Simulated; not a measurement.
# La2I2, PBE with spin-orbit coupling: a self-consistent calculation at fixed positions

Program: an electronic-structure code (development build), plane waves with its own PAW datasets. The cell is a known structure type with other elements put in, then strained and with its atoms displaced. It was generated, and needn't be a real material.

## Input

Lengths are in Å, energies in eV and positions fractional. Keys for the starting density, mixing and convergence are left out.

```yaml
crystal:
  lattice:
    - [4.229899, -0.083466, -0.133915]
    - [-2.187233, 4.067253, 0.181481]
    - [-2.439304, 1.680077, 10.283205]
  atoms:
    - { symbol: La, position: [0.235397, 0.776351, 0.664372] }
    - { symbol: La, position: [0.789119, 0.222977, 0.334857] }
    - { symbol: I, position: [0.37031, 0.601669, 0.157119] }
    - { symbol: I, position: [0.594765, 0.378741, 0.847332] }
kpoints:
  mp_grid: { grid: [5, 5, 2], shift: [0.5, 0.0, 0.5] }
magnetization:
  noncollinear: true
  spin_orbit: true
scf:
  occupations: { method: gaussian, width: 0.0654 }
hamiltonian:
  pseudopotentials: { kind: paw_fr }
  xc: pbe
basis:
  ecutwfc: 420
```

## Result

- Free energy: -27545.5837 eV per cell, -6886.3959 eV per atom (its zero depends on the PAW datasets)
- Energy extrapolated to zero smearing: -27545.5731 eV per cell
- Valence electrons: 56
- k-points at the start of the run: 25
- Spin: spinor wavefunctions, with every site's spin moment under 0.01 μB

Electrons near each atom are the smooth valence density's integral over a sphere (radii in Å: La 1.40, I 1.40). The spheres may overlap, only waves up to 11 Å⁻¹ are summed, and the values aren't ionic charges.

| Atom | Electrons |
|---|---|
| La 1 | 8.16 |
| La 2 | 8.17 |
| I 3 | 15.19 |
| I 4 | 15.18 |

Long-wave Fourier components of the smooth valence density, as its integral over the cell times exp(-iG·r), in electrons:

| h k l | d, Å | Re | Im |
|---|---|---|---|
| 0 0 1 | 10.152 | 7.99 | -0.28 |
| 0 0 2 | 5.076 | -17.1 | 0.26 |
| 0 1 0 | 3.955 | -17.0 | -1.15 |
| 0 1 1 | 3.940 | -8.17 | 0.07 |
| 1 -1 -1 | 3.801 | -15.1 | -1.27 |
| 1 0 0 | 3.647 | -16.0 | -2.09 |
| 1 -1 0 | 3.614 | -5.86 | 0.97 |
| 1 0 -1 | 3.603 | -7.05 | 1.09 |
| 1 -1 -2 | 3.509 | -15.0 | -2.34 |
| 0 1 -1 | 3.475 | -14.2 | -1.66 |
| 0 1 2 | 3.444 | 27.5 | 0.73 |
| 0 0 3 | 3.384 | -12.2 | 0.98 |
| 1 0 1 | 3.283 | -13.9 | -2.56 |
| 1 0 -2 | 3.190 | 25.3 | 2.05 |

A later search on this cell and these settings reached a state 44 meV per atom lower, so the state above isn't the ground state.
